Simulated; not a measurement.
# Al2S4Tl2, PBE: a self-consistent calculation at fixed positions

Program: an electronic-structure code (development build), plane waves with its own PAW datasets. The cell is a slab in vacuum. It was generated, and needn't be a real material.

## Input

Lengths are in Å, energies in eV and positions fractional. Keys for the starting density, mixing and convergence are left out.

```yaml
crystal:
  lattice:
    - [7.591538, 0.0, 0.0]
    - [-0.947393, -3.662886, 0.0]
    - [0.0, 0.0, 21.15906483]
  atoms:
    - { symbol: Al, position: [0.972998, 0.170044, 0.40222124] }
    - { symbol: Al, position: [0.902962, 0.667594, 0.55845894] }
    - { symbol: S, position: [0.762675, 0.586463, 0.44460621] }
    - { symbol: S, position: [0.699225, 0.083141, 0.5974501] }
    - { symbol: S, position: [0.183251, 0.805045, 0.36104376] }
    - { symbol: S, position: [0.104637, 0.273572, 0.51702186] }
    - { symbol: Tl, position: [0.459542, 0.951343, 0.48234463] }
    - { symbol: Tl, position: [0.353003, 0.391348, 0.63895625] }
kpoints:
  mp_grid: { grid: [3, 5, 1], shift: [0.0, 0.5, 0.0] }
magnetization:
  spin_polarized: false
scf:
  occupations: { method: fermi_dirac }
hamiltonian:
  pseudopotentials: { kind: paw }
  xc: pbe
basis:
  ecutwfc: 420
```

## Result

- Free energy: -27574.9208 eV per cell, -3446.8651 eV per atom (its zero depends on the PAW datasets)
- Energy extrapolated to zero smearing: -27574.8917 eV per cell
- Valence electrons: 56
- k-points at the start of the run: 8
- Spin: not polarised

Electrons near each atom are the smooth valence density's integral over a sphere (radii in Å: Al 1.40, S 1.32, Tl 1.40). The spheres may overlap, only waves up to 11 Å⁻¹ are summed, and the values aren't ionic charges.

| Atom | Electrons |
|---|---|
| Al 1 | 1.73 |
| Al 2 | 1.80 |
| S 3 | 5.25 |
| S 4 | 5.21 |
| S 5 | 5.10 |
| S 6 | 5.24 |
| Tl 7 | 11.17 |
| Tl 8 | 11.11 |

Long-wave Fourier components of the smooth valence density, as the integral over the cell of the density times exp(-iG·r), in electrons:

| h k l | d, Å | Re | Im |
|---|---|---|---|
| 0 0 1 | 21.159 | -46.0 | 5.11 |
| 0 0 2 | 10.579 | 23.3 | -5.91 |
| 1 0 0 | 7.350 | -8.93 | -8.12 |
| 0 0 3 | 7.053 | -3.02 | 1.42 |
| 1 0 1 | 6.943 | 9.12 | -2.36 |
| 1 0 -1 | 6.943 | 5.70 | 11.3 |
| 1 0 2 | 6.036 | -6.21 | 10.7 |
| 1 0 -2 | 6.036 | -1.89 | -4.72 |
| 0 0 4 | 5.290 | -4.25 | 5.43 |
| 1 0 3 | 5.089 | 2.55 | -8.71 |
| 1 0 -3 | 5.089 | 0.20 | -5.33 |
| 1 0 4 | 4.293 | -1.04 | -3.00 |
| 1 0 -4 | 4.293 | -1.36 | 10.4 |
| 0 0 5 | 4.232 | -0.72 | -10.3 |

This state isn't known to be the ground state.
